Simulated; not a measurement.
# LaSi2Co2, a composed functional: a self-consistent calculation at fixed positions

Program: an electronic-structure code (development build), plane waves with its own PAW datasets. The cell is strained, with displaced atoms. It was generated, and needn't be a real material.

## Input

Lengths are in Å, energies in eV and positions fractional. Keys for the starting density, mixing and convergence are left out.

```yaml
crystal:
  lattice:
    - [0.050771, 4.20499, -0.108975]
    - [4.031135, 0.050771, 0.058624]
    - [1.967417, 2.264574, -4.870979]
  atoms:
    - { symbol: La, position: [0.036387, 0.014225, 0.977022] }
    - { symbol: Si, position: [0.375259, 0.375852, 0.249404] }
    - { symbol: Si, position: [0.62785, 0.604002, 0.752291] }
    - { symbol: Co, position: [0.754924, 0.262196, 0.483369] }
    - { symbol: Co, position: [0.243159, 0.74638, 0.510175] }
kpoints:
  mp_grid: { grid: [3, 3, 2], shift: [0, 0, 0] }
magnetization:
  spin_polarized: false
scf:
  occupations: { method: fermi_dirac, width: 0.0483 }
hamiltonian:
  pseudopotentials: { kind: paw }
  xc: { preset: r2scan0, exx: 0.109 }
basis:
  ecutwfc: 500
```

## Result

The hybrid ran on the mesh above. Its free energy and density were then corrected to a 5×5×4 mesh, by adding the change that an r2SCAN run showed between the two meshes.

- Free energy: -17805.1420 eV per cell, -3561.0284 eV per atom (its zero depends on the PAW datasets)
- Valence electrons: 53
- k-points at the start of the run: 10
- Spin: not polarised

Electrons near each atom are the smooth valence density's integral over a sphere (radii in Å: La 1.40, Si 1.40, Co 1.39). The spheres may overlap, only waves up to 11 Å⁻¹ are summed, and the values aren't ionic charges.

| Atom | Electrons |
|---|---|
| La 1 | 8.27 |
| Si 2 | 3.65 |
| Si 3 | 3.69 |
| Co 4 | 16.85 |
| Co 5 | 16.84 |

Long-wave Fourier components of the smooth valence density, as its integral over the cell times exp(-iG·r), in electrons:

| h k l | d, Å | Re | Im |
|---|---|---|---|
| 0 0 1 | 4.839 | -22.8 | 0.43 |
| 1 0 1 | 3.931 | 4.41 | -0.43 |
| 1 0 0 | 3.778 | 3.95 | -1.25 |
| 0 1 0 | 3.761 | 1.42 | -0.64 |
| 0 1 1 | 3.679 | 2.15 | 0.16 |
| 1 1 1 | 2.946 | -19.3 | -0.53 |
| 1 -1 0 | 2.870 | -19.3 | -1.47 |
| 1 0 2 | 2.628 | 0.95 | 0.02 |
| 0 1 -1 | 2.557 | 6.62 | -0.74 |
| 1 -1 1 | 2.535 | 25.7 | 1.23 |
| 1 1 2 | 2.534 | 25.6 | 0.36 |
| 1 1 0 | 2.498 | 25.2 | -1.30 |
| 1 0 -1 | 2.493 | 0.52 | -0.95 |
| 0 1 2 | 2.481 | 6.02 | 0.61 |

This state isn't known to be the ground state.
